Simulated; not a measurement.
# Ir6Hf2B8, a composed functional: a self-consistent calculation at fixed positions

Program: an electronic-structure code (development build), plane waves with its own PAW datasets. The cell matches entry 2105436 of the Crystallography Open Database, at 1.033 times its volume per atom.

## Input

Lengths are in Å, energies in eV and positions fractional. Keys for the starting density, mixing and convergence are left out.

```yaml
crystal:
  lattice:
    - [7.630474, 0.0, 0.0]
    - [-3.815237, 6.608184, 0.0]
    - [0.0, 0.0, 3.525101]
  atoms:
    - { symbol: Ir, position: [0.0734, 0.3285, 0.25] }
    - { symbol: Ir, position: [0.7449, 0.0734, 0.75] }
    - { symbol: Ir, position: [0.6715, 0.7449, 0.25] }
    - { symbol: Ir, position: [0.9266, 0.6715, 0.75] }
    - { symbol: Ir, position: [0.2551, 0.9266, 0.25] }
    - { symbol: Ir, position: [0.3285, 0.2551, 0.75] }
    - { symbol: Hf, position: [0.3333, 0.6667, 0.75] }
    - { symbol: Hf, position: [0.6666, 0.3333, 0.25] }
    - { symbol: B, position: [0.0, 0.0, 0.0] }
    - { symbol: B, position: [0.0, 0.0, 0.5] }
    - { symbol: B, position: [0.395, 0.439, 0.25] }
    - { symbol: B, position: [0.956, 0.395, 0.75] }
    - { symbol: B, position: [0.561, 0.956, 0.25] }
    - { symbol: B, position: [0.605, 0.561, 0.75] }
    - { symbol: B, position: [0.044, 0.605, 0.25] }
    - { symbol: B, position: [0.439, 0.044, 0.75] }
kpoints:
  mp_grid: { grid: [3, 3, 5], shift: [0.0, 0.0, 0.5] }
magnetization:
  spin_polarized: false
scf:
  occupations: { method: fermi_dirac }
  lower_state_search: "off"
hamiltonian:
  pseudopotentials: { kind: paw }
  xc: { exchange: r2scan, correlation: pbe }
basis:
  ecutwfc: 500
```

## Result

- Free energy: -104403.1808 eV per cell, -6525.1988 eV per atom (its zero depends on the PAW datasets)
- Energy extrapolated to zero smearing: -104403.1147 eV per cell
- Valence electrons: 178
- k-points at the start of the run: 15
- Spin: not polarised

Electrons near each atom are the smooth valence density's integral over a sphere (radii in Å: Ir 1.40, Hf 1.40, B 1.15). The spheres may overlap, only waves up to 11 Å⁻¹ are summed, and the values aren't ionic charges.

| Atom | Electrons |
|---|---|
| Ir 1 | 16.44 |
| Ir 2 | 16.44 |
| Ir 3 | 16.44 |
| Ir 4 | 16.44 |
| Ir 5 | 16.44 |
| Ir 6 | 16.44 |
| Hf 7 | 24.03 |
| Hf 8 | 24.03 |
| B 9 | 3.08 |
| B 10 | 3.08 |
| B 11 | 3.20 |
| B 12 | 3.20 |
| B 13 | 3.20 |
| B 14 | 3.20 |
| B 15 | 3.20 |
| B 16 | 3.20 |

Long-wave Fourier components of the smooth valence density, as its integral over the cell times exp(-iG·r), in electrons:

| h k l | d, Å | Re | Im |
|---|---|---|---|
| 1 0 0 | 6.608 | -10.6 | -0.01 |
| 1 -1 0 | 6.608 | -10.6 | -0.01 |
| 0 1 0 | 6.608 | -10.6 | 0.00 |
| 2 -1 0 | 3.815 | 8.83 | 0.03 |
| 1 1 0 | 3.815 | 8.83 | 0.01 |
| 1 -2 0 | 3.815 | 8.83 | 0.01 |
| 2 0 0 | 3.304 | -30.1 | -0.01 |
| 2 -2 0 | 3.304 | -30.1 | -0.01 |
| 0 2 0 | 3.304 | -30.2 | 0.00 |
| 1 0 1 | 3.110 | 17.6 | 0.01 |
| 1 0 -1 | 3.110 | -17.6 | -0.01 |
| 1 -1 1 | 3.110 | -17.6 | -0.01 |
| 1 -1 -1 | 3.110 | 17.6 | 0.01 |
| 0 1 1 | 3.110 | -17.6 | 0.00 |

This state isn't known to be the ground state.
